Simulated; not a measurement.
# Sc, r2SCAN: a self-consistent calculation at fixed positions

Program: an electronic-structure code (development build), plane waves with its own PAW datasets. The system is an isolated atom, molecule or cluster in a periodic box.

## Input

Lengths are in Å, energies in eV and positions fractional. Keys for the starting density, mixing and convergence are left out.

```yaml
crystal:
  lattice:
    - [10.58097, 0.0, 0.0]
    - [0.0, 10.608039, 0.0]
    - [0.0, 0.0, 10.888986]
  atoms:
    - { symbol: Sc, position: [0.5, 0.5, 0.5], spin: 1.0 }
kpoints:
  mp_grid: { grid: [1, 1, 1], shift: [0.0, 0.0, 0.0] }
magnetization:
  spin_polarized: true
scf:
  occupations: { method: fermi_dirac }
hamiltonian:
  pseudopotentials: { kind: paw }
  xc: r2scan
basis:
  ecutwfc: 500
```

## Result

- Free energy: -2136.5929 eV per cell, -2136.5929 eV per atom (its zero depends on the PAW datasets)
- Energy extrapolated to zero smearing: -2136.5912 eV per cell
- Valence electrons: 11
- k-points at the start of the run: 1
- Spin: collinear
- Total spin moment of the cell: about 1.0 μB

Electrons near each atom are the smooth valence density's integral over a sphere (radii in Å: Sc 1.40). The spheres may overlap, only waves up to 11 Å⁻¹ are summed, and the values aren't ionic charges. The spin moments are the program's own, from other spheres that don't overlap.

| Atom | Electrons | Spin moment, μB |
|---|---|---|
| Sc 1 | 9.27 | 1.00 |

Long-wave Fourier components of the smooth valence density, as its integral over the cell times exp(-iG·r), in electrons:

| h k l | d, Å | Re | Im |
|---|---|---|---|
| 0 0 1 | 10.889 | -10.3 | 0.00 |
| 0 1 0 | 10.608 | -10.3 | 0.00 |
| 1 0 0 | 10.581 | -10.3 | 0.00 |
| 0 1 1 | 7.598 | 9.69 | 0.00 |
| 0 1 -1 | 7.598 | 9.69 | 0.00 |
| 1 0 1 | 7.588 | 9.70 | 0.00 |
| 1 0 -1 | 7.588 | 9.70 | 0.00 |
| 1 1 0 | 7.491 | 9.67 | 0.00 |
| 1 -1 0 | 7.491 | 9.67 | 0.00 |
| 1 1 1 | 6.172 | -9.17 | 0.00 |
| 1 1 -1 | 6.172 | -9.17 | 0.00 |
| 1 -1 1 | 6.172 | -9.17 | 0.00 |
| 1 -1 -1 | 6.172 | -9.17 | 0.00 |
| 0 0 2 | 5.444 | 8.80 | 0.00 |

This state isn't known to be the ground state.
